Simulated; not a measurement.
# Sn4S4Ni6, r2SCAN: a self-consistent calculation at fixed positions

Program: an electronic-structure code (development build), plane waves with its own PAW datasets. The cell is a slab in vacuum. It was generated, and needn't be a real material.

## Input

Lengths are in Å, energies in eV and positions fractional. Keys for the starting density, mixing and convergence are left out.

```yaml
crystal:
  lattice:
    - [5.46278, 0.0, 0.0]
    - [2.828473, -4.787993, 0.0]
    - [0.0, 0.0, 24.62078777]
  atoms:
    - { symbol: Sn, position: [0.516561, 0.673558, 0.37218839] }
    - { symbol: Sn, position: [0.979314, 0.933849, 0.57114943] }
    - { symbol: S, position: [0.185595, 0.252139, 0.34523672] }
    - { symbol: S, position: [0.563717, 0.544579, 0.50450155] }
    - { symbol: S, position: [0.039921, 0.961717, 0.44423433] }
    - { symbol: S, position: [0.396662, 0.2987, 0.61903538] }
    - { symbol: Sn, position: [0.252051, 0.36523, 0.46191446] }
    - { symbol: Sn, position: [0.682381, 0.572981, 0.64837022] }
    - { symbol: Ni, position: [0.791855, 0.774052, 0.47356844] }
    - { symbol: Ni, position: [0.15503, 0.093564, 0.65476328] }
    - { symbol: Ni, position: [0.624332, 0.111511, 0.38456309] }
    - { symbol: Ni, position: [0.001063, 0.472173, 0.56382192] }
    - { symbol: Ni, position: [0.171838, 0.622768, 0.38190272] }
    - { symbol: Ni, position: [0.51504, 0.883938, 0.55867698] }
kpoints:
  mp_grid: { grid: [4, 4, 1], shift: [0.5, 0.0, 0.0] }
magnetization:
  spin_polarized: false
scf:
  occupations: { method: methfessel_paxton, width: 0.0694 }
  lower_state_search: "off"
hamiltonian:
  pseudopotentials: { kind: paw }
  xc: r2scan
efield:
  axis: 3
  dipole_correction: true
basis:
  ecutwfc: 500
```

## Result

- Free energy: -62847.0666 eV per cell, -4489.0762 eV per atom (its zero depends on the PAW datasets)
- Energy extrapolated to zero smearing: -62847.0674 eV per cell
- Valence electrons: 188
- k-points at the start of the run: 8
- Spin: not polarised

Electrons near each atom are the smooth valence density's integral over a sphere (radii in Å: Sn 1.40, S 1.32, Ni 1.38). The spheres may overlap, only waves up to 11 Å⁻¹ are summed, and the values aren't ionic charges.

| Atom | Electrons |
|---|---|
| Sn 1 | 12.43 |
| Sn 2 | 12.18 |
| S 3 | 5.31 |
| S 4 | 5.41 |
| S 5 | 5.43 |
| S 6 | 5.32 |
| Sn 7 | 12.38 |
| Sn 8 | 12.19 |
| Ni 9 | 17.91 |
| Ni 10 | 17.42 |
| Ni 11 | 17.53 |
| Ni 12 | 17.73 |
| Ni 13 | 18.43 |
| Ni 14 | 17.75 |

Long-wave Fourier components of the smooth valence density, as its integral over the cell times exp(-iG·r), in electrons:

| h k l | d, Å | Re | Im |
|---|---|---|---|
| 0 0 1 | 24.621 | -151 | 2.42 |
| 0 0 2 | 12.310 | 63.6 | -0.89 |
| 0 0 3 | 8.207 | 17.6 | -2.08 |
| 0 0 4 | 6.155 | -51.0 | -0.71 |
| 0 0 5 | 4.924 | 35.5 | 12.4 |
| 0 1 0 | 4.788 | -0.88 | 20.0 |
| 1 1 0 | 4.786 | -33.1 | 1.21 |
| 1 0 0 | 4.703 | 3.20 | -3.68 |
| 0 1 1 | 4.700 | 7.94 | -12.9 |
| 0 1 -1 | 4.700 | -5.15 | -28.4 |
| 1 1 1 | 4.698 | 67.6 | -13.8 |
| 1 1 -1 | 4.698 | -4.81 | -0.69 |
| 1 0 1 | 4.620 | -5.26 | 12.0 |
| 1 0 -1 | 4.620 | -2.50 | -14.1 |

This state isn't known to be the ground state.
